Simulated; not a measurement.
# CdAg, PBE with spin-orbit coupling: a self-consistent calculation at fixed positions

Program: an electronic-structure code (development build), plane waves with its own PAW datasets. The cell is a known structure type with other elements put in, at an estimated volume. It was generated, and needn't be a real material.

## Input

Lengths are in Å, energies in eV and positions fractional. Keys for the starting density, mixing and convergence are left out.

```yaml
crystal:
  lattice:
    - [3.547853, 0.0, 0.0]
    - [0.0, 3.547853, 0.0]
    - [0.0, 0.0, 3.547853]
  atoms:
    - { symbol: Cd, position: [0.5, 0.5, 0.5] }
    - { symbol: Ag, position: [0.0, 0.0, 0.0] }
kpoints:
  mp_grid: { grid: [5, 5, 5], shift: [0.5, 0.5, 0.5] }
magnetization:
  noncollinear: true
  spin_orbit: true
scf:
  occupations: { method: fermi_dirac, width: 0.0123 }
hamiltonian:
  pseudopotentials: { kind: paw_fr }
  xc: pbe
basis:
  ecutwfc: 420
```

## Result

- Free energy: -15849.9917 eV per cell, -7924.9959 eV per atom (its zero depends on the PAW datasets)
- Energy extrapolated to zero smearing: -15849.9902 eV per cell
- Valence electrons: 39
- k-points at the start of the run: 10
- Spin: spinor wavefunctions, with every site's spin moment under 0.01 μB

Electrons near each atom are the smooth valence density's integral over a sphere (radii in Å: Cd 1.40, Ag 1.40). The spheres may overlap, only waves up to 11 Å⁻¹ are summed, and the values aren't ionic charges.

| Atom | Electrons |
|---|---|
| Cd 1 | 18.61 |
| Ag 2 | 17.91 |

Long-wave Fourier components of the smooth valence density, as its integral over the cell times exp(-iG·r), in electrons:

| h k l | d, Å | Re | Im |
|---|---|---|---|
| 0 0 1 | 3.548 | -0.80 | 0.00 |
| 0 1 0 | 3.548 | -0.80 | 0.00 |
| 1 0 0 | 3.548 | -0.80 | 0.00 |
| 0 1 1 | 2.509 | 22.5 | 0.00 |
| 0 1 -1 | 2.509 | 22.5 | 0.00 |
| 1 0 1 | 2.509 | 22.5 | 0.00 |
| 1 0 -1 | 2.509 | 22.5 | 0.00 |
| 1 1 0 | 2.509 | 22.5 | 0.00 |
| 1 -1 0 | 2.509 | 22.5 | 0.00 |
| 1 1 1 | 2.048 | -0.89 | 0.00 |
| 1 1 -1 | 2.048 | -0.89 | 0.00 |
| 1 -1 1 | 2.048 | -0.89 | 0.00 |
| 1 -1 -1 | 2.048 | -0.89 | 0.00 |
| 0 0 2 | 1.774 | 14.9 | 0.00 |

This state isn't known to be the ground state.
